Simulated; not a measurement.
# Bi6In6, r2SCAN: a self-consistent calculation at fixed positions

Program: an electronic-structure code (development build), plane waves with its own PAW datasets. The cell is a slab in vacuum. It was generated, and needn't be a real material.

## Input

Lengths are in Å, energies in eV and positions fractional. Keys for the starting density, mixing and convergence are left out.

```yaml
crystal:
  lattice:
    - [5.001095, 0.0, 0.0]
    - [-0.021056, 4.925123, 0.0]
    - [0.0, 0.0, 24.73195]
  atoms:
    - { symbol: Bi, position: [0.003444, 0.491318, 0.039187] }
    - { symbol: Bi, position: [0.003049, 0.504052, 0.232145] }
    - { symbol: Bi, position: [0.975293, 0.504836, 0.420748] }
    - { symbol: Bi, position: [0.497267, 0.984347, 0.079331] }
    - { symbol: Bi, position: [0.494377, 0.0112, 0.274105] }
    - { symbol: Bi, position: [0.48963, 0.988773, 0.464441] }
    - { symbol: In, position: [0.990335, 0.995525, 0.153441] }
    - { symbol: In, position: [0.957468, 0.990328, 0.35056] }
    - { symbol: In, position: [0.981451, 0.011597, 0.538087] }
    - { symbol: In, position: [0.494017, 0.495124, 0.158107] }
    - { symbol: In, position: [0.472622, 0.495544, 0.34785] }
    - { symbol: In, position: [0.46427, 0.499972, 0.539868] }
kpoints:
  mp_grid: { grid: [4, 4, 1], shift: [0.5, 0.0, 0.0] }
magnetization:
  spin_polarized: false
scf:
  occupations: { method: fermi_dirac, width: 0.1183 }
  lower_state_search: "off"
hamiltonian:
  pseudopotentials: { kind: paw }
  xc: r2scan
basis:
  ecutwfc: 500
```

## Result

- Free energy: -108134.7860 eV per cell, -9011.2322 eV per atom (its zero depends on the PAW datasets)
- Energy extrapolated to zero smearing: -108134.5985 eV per cell
- Valence electrons: 168
- k-points at the start of the run: 8
- Spin: not polarised

Electrons near each atom are the smooth valence density's integral over a sphere (radii in Å: Bi 1.40, In 1.40). The spheres may overlap, only waves up to 11 Å⁻¹ are summed, and the values aren't ionic charges.

| Atom | Electrons |
|---|---|
| Bi 1 | 12.67 |
| Bi 2 | 12.82 |
| Bi 3 | 12.85 |
| Bi 4 | 12.78 |
| Bi 5 | 12.84 |
| Bi 6 | 12.86 |
| In 7 | 11.37 |
| In 8 | 11.42 |
| In 9 | 11.31 |
| In 10 | 11.37 |
| In 11 | 11.40 |
| In 12 | 11.32 |

Long-wave Fourier components of the smooth valence density, as its integral over the cell times exp(-iG·r), in electrons:

| h k l | d, Å | Re | Im |
|---|---|---|---|
| 0 0 1 | 24.732 | -26.3 | -86.5 |
| 0 0 2 | 12.366 | 18.1 | -10.7 |
| 0 0 3 | 8.244 | -17.3 | -15.5 |
| 0 0 4 | 6.183 | 4.95 | -18.7 |
| 1 0 0 | 5.001 | -0.17 | 0.04 |
| 0 0 5 | 4.946 | -6.85 | 6.95 |
| 0 1 0 | 4.925 | -0.11 | 0.70 |
| 1 0 1 | 4.902 | 6.45 | -0.45 |
| 1 0 -1 | 4.902 | 4.18 | -0.71 |
| 0 1 1 | 4.830 | -4.39 | 0.47 |
| 0 1 -1 | 4.830 | -5.68 | -0.53 |
| 1 0 2 | 4.636 | -1.94 | 1.80 |
| 1 0 -2 | 4.636 | 3.17 | -3.14 |
| 0 1 2 | 4.576 | 1.04 | -1.94 |

This state isn't known to be the ground state.
